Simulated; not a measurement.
# Mn2Sb4O11, a composed functional: a self-consistent calculation at fixed positions

Program: an electronic-structure code (development build), plane waves with its own PAW datasets. The cell is a crystal's, with a point defect. It was generated, and needn't be a real material.

## Input

Lengths are in Å, energies in eV and positions fractional. Keys for the starting density, mixing and convergence are left out.

```yaml
crystal:
  lattice:
    - [5.140591, -0.109, -0.009558]
    - [-2.673247, 4.384913, 4.649784]
    - [2.656128, -4.538612, 4.788856]
  atoms:
    - { symbol: Mn, position: [0.001386, 0.000226, 0.003345], spin: 4.5 }
    - { symbol: Mn, position: [0.002862, 0.495454, 0.499376], spin: -4.5 }
    - { symbol: Sb, position: [0.330725, 0.082403, 0.415695] }
    - { symbol: Sb, position: [0.339156, 0.583866, 0.909675] }
    - { symbol: Sb, position: [0.67047, 0.419522, 0.077897] }
    - { symbol: Sb, position: [0.663257, 0.919947, 0.588675] }
    - { symbol: O, position: [0.360539, 0.639446, 0.627892] }
    - { symbol: O, position: [0.995169, 0.811052, 0.455907] }
    - { symbol: O, position: [0.014193, 0.321936, 0.956343] }
    - { symbol: O, position: [0.64366, 0.957012, 0.3153] }
    - { symbol: O, position: [0.641319, 0.451207, 0.806605] }
    - { symbol: O, position: [0.007788, 0.687797, 0.044913] }
    - { symbol: O, position: [0.989907, 0.184219, 0.537805] }
    - { symbol: O, position: [0.640621, 0.370933, 0.36453] }
    - { symbol: O, position: [0.647506, 0.869259, 0.860411] }
    - { symbol: O, position: [0.351824, 0.547415, 0.205686] }
    - { symbol: O, position: [0.356497, 0.047925, 0.68558] }
kpoints:
  mp_grid: { grid: [4, 3, 3], shift: [0.5, 0.0, 0.0] }
magnetization:
  spin_polarized: true
scf:
  occupations: { method: cold, width: 0.0311 }
hamiltonian:
  pseudopotentials: { kind: paw }
  xc: { exchange: rpbe, correlation: pbe }
basis:
  ecutwfc: 420
```

## Result

- Free energy: -40032.8435 eV per cell, -2354.8731 eV per atom (its zero depends on the PAW datasets)
- Energy extrapolated to zero smearing: -40032.8435 eV per cell
- Valence electrons: 156
- k-points at the start of the run: 18
- Spin: collinear
- Total spin moment of the cell: about 0.0 μB

Electrons near each atom are the smooth valence density's integral over a sphere (radii in Å: Mn 1.40, Sb 1.40, O 0.95). The spheres may overlap, only waves up to 11 Å⁻¹ are summed, and the values aren't ionic charges. The spin moments are the program's own, from other spheres that don't overlap.

| Atom | Electrons | Spin moment, μB |
|---|---|---|
| Mn 1 | 13.79 | 4.22 |
| Mn 2 | 14.00 | -4.08 |
| Sb 3 | 13.92 | 0.00 |
| Sb 4 | 14.15 | 0.00 |
| Sb 5 | 13.81 | 0.00 |
| Sb 6 | 14.33 | 0.00 |
| O 7 | 5.81 | -0.01 |
| O 8 | 5.79 | -0.02 |
| O 9 | 5.85 | 0.02 |
| O 10 | 5.77 | 0.02 |
| O 11 | 5.76 | -0.02 |
| O 12 | 5.82 | 0.02 |
| O 13 | 5.85 | -0.03 |
| O 14 | 5.78 | -0.02 |
| O 15 | 5.82 | 0.01 |
| O 16 | 5.70 | -0.03 |
| O 17 | 5.78 | 0.02 |

Long-wave Fourier components of the smooth valence density, as its integral over the cell times exp(-iG·r), in electrons:

| h k l | d, Å | Re | Im |
|---|---|---|---|
| 0 0 1 | 6.547 | -4.96 | 4.49 |
| 0 1 0 | 6.333 | -3.84 | 3.97 |
| 0 1 1 | 4.717 | -27.2 | 5.28 |
| 1 -1 1 | 4.522 | 0.39 | 2.32 |
| 1 -1 0 | 4.521 | -1.15 | 5.82 |
| 1 0 1 | 4.503 | 5.03 | -0.93 |
| 0 1 -1 | 4.402 | -7.92 | 0.09 |
| 1 0 0 | 4.357 | 0.10 | 3.65 |
| 1 0 2 | 3.286 | 46.1 | -3.84 |
| 0 0 2 | 3.273 | 39.6 | 5.55 |
| 1 -2 0 | 3.244 | 36.5 | 2.26 |
| 1 -1 2 | 3.235 | 3.12 | 0.37 |
| 1 -1 -1 | 3.234 | 36.3 | 1.23 |
| 1 -2 1 | 3.189 | -0.65 | 5.72 |

This state isn't known to be the ground state.
